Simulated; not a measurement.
# Cd2Au2S4Cs2, B3LYP: a self-consistent calculation at fixed positions

Program: an electronic-structure code (development build), plane waves with its own PAW datasets. The cell is strained, with displaced atoms. It was generated, and needn't be a real material.

## Input

Lengths are in Å, energies in eV and positions fractional. Keys for the starting density, mixing and convergence are left out.

```yaml
crystal:
  lattice:
    - [6.557966, 0.004097, 0.003458]
    - [3.274609, -7.015173, 0.00372]
    - [-0.003171, 0.00171, -6.030667]
  atoms:
    - { symbol: Cd, position: [0.721319, 0.980878, 0.486038] }
    - { symbol: Cd, position: [0.19354, 0.98942, 0.523579] }
    - { symbol: Au, position: [0.502504, 0.008535, 0.024219] }
    - { symbol: Au, position: [0.017725, 0.981694, 0.997865] }
    - { symbol: S, position: [0.606986, 0.782782, 0.704009] }
    - { symbol: S, position: [0.835793, 0.228272, 0.709991] }
    - { symbol: S, position: [0.387681, 0.235327, 0.299417] }
    - { symbol: S, position: [0.105852, 0.760228, 0.319964] }
    - { symbol: Cs, position: [0.213094, 0.499822, 0.787107] }
    - { symbol: Cs, position: [0.699415, 0.521868, 0.186448] }
kpoints:
  mp_grid: { grid: [2, 2, 2], shift: [0, 0, 0] }
magnetization:
  spin_polarized: false
scf:
  occupations: { method: fermi_dirac }
hamiltonian:
  pseudopotentials: { kind: paw }
  xc: b3lyp
total_charge: 1
basis:
  ecutwfc: 420
```

## Result

The hybrid ran on the mesh above. Its free energy and density were then corrected to a 3×3×3 mesh, by adding the change that a BLYP run showed between the two meshes.

- Free energy: -57879.2394 eV per cell, -5787.9239 eV per atom (its zero depends on the PAW datasets)
- Valence electrons: 119
- k-points at the start of the run: 8
- Spin: not polarised

Electrons near each atom are the smooth valence density's integral over a sphere (radii in Å: Cd 1.40, Au 1.40, S 1.32, Cs 1.40). The spheres may overlap, only waves up to 11 Å⁻¹ are summed, and the values aren't ionic charges.

| Atom | Electrons |
|---|---|
| Cd 1 | 18.82 |
| Cd 2 | 18.68 |
| Au 3 | 17.82 |
| Au 4 | 17.73 |
| S 5 | 5.30 |
| S 6 | 5.22 |
| S 7 | 5.30 |
| S 8 | 5.32 |
| Cs 9 | 6.67 |
| Cs 10 | 6.67 |

Long-wave Fourier components of the smooth valence density, as its integral over the cell times exp(-iG·r), in electrons:

| h k l | d, Å | Re | Im |
|---|---|---|---|
| 0 1 0 | 7.017 | 59.2 | 5.37 |
| 0 0 1 | 6.031 | -4.33 | -0.54 |
| 1 0 0 | 5.944 | 1.13 | 0.16 |
| 1 1 0 | 5.939 | 2.21 | 3.94 |
| 0 1 -1 | 4.575 | -6.75 | -1.84 |
| 0 1 1 | 4.572 | -5.86 | -3.14 |
| 1 0 -1 | 4.235 | -5.12 | -6.35 |
| 1 1 -1 | 4.234 | -5.62 | -4.31 |
| 1 0 1 | 4.232 | -0.74 | 3.83 |
| 1 1 1 | 4.229 | 2.10 | 1.26 |
| 1 -1 0 | 3.811 | 2.86 | -3.15 |
| 1 2 0 | 3.806 | 2.26 | 2.64 |
| 0 2 0 | 3.509 | 49.8 | 6.28 |
| 2 1 0 | 3.279 | 20.0 | -13.5 |

This state isn't known to be the ground state.
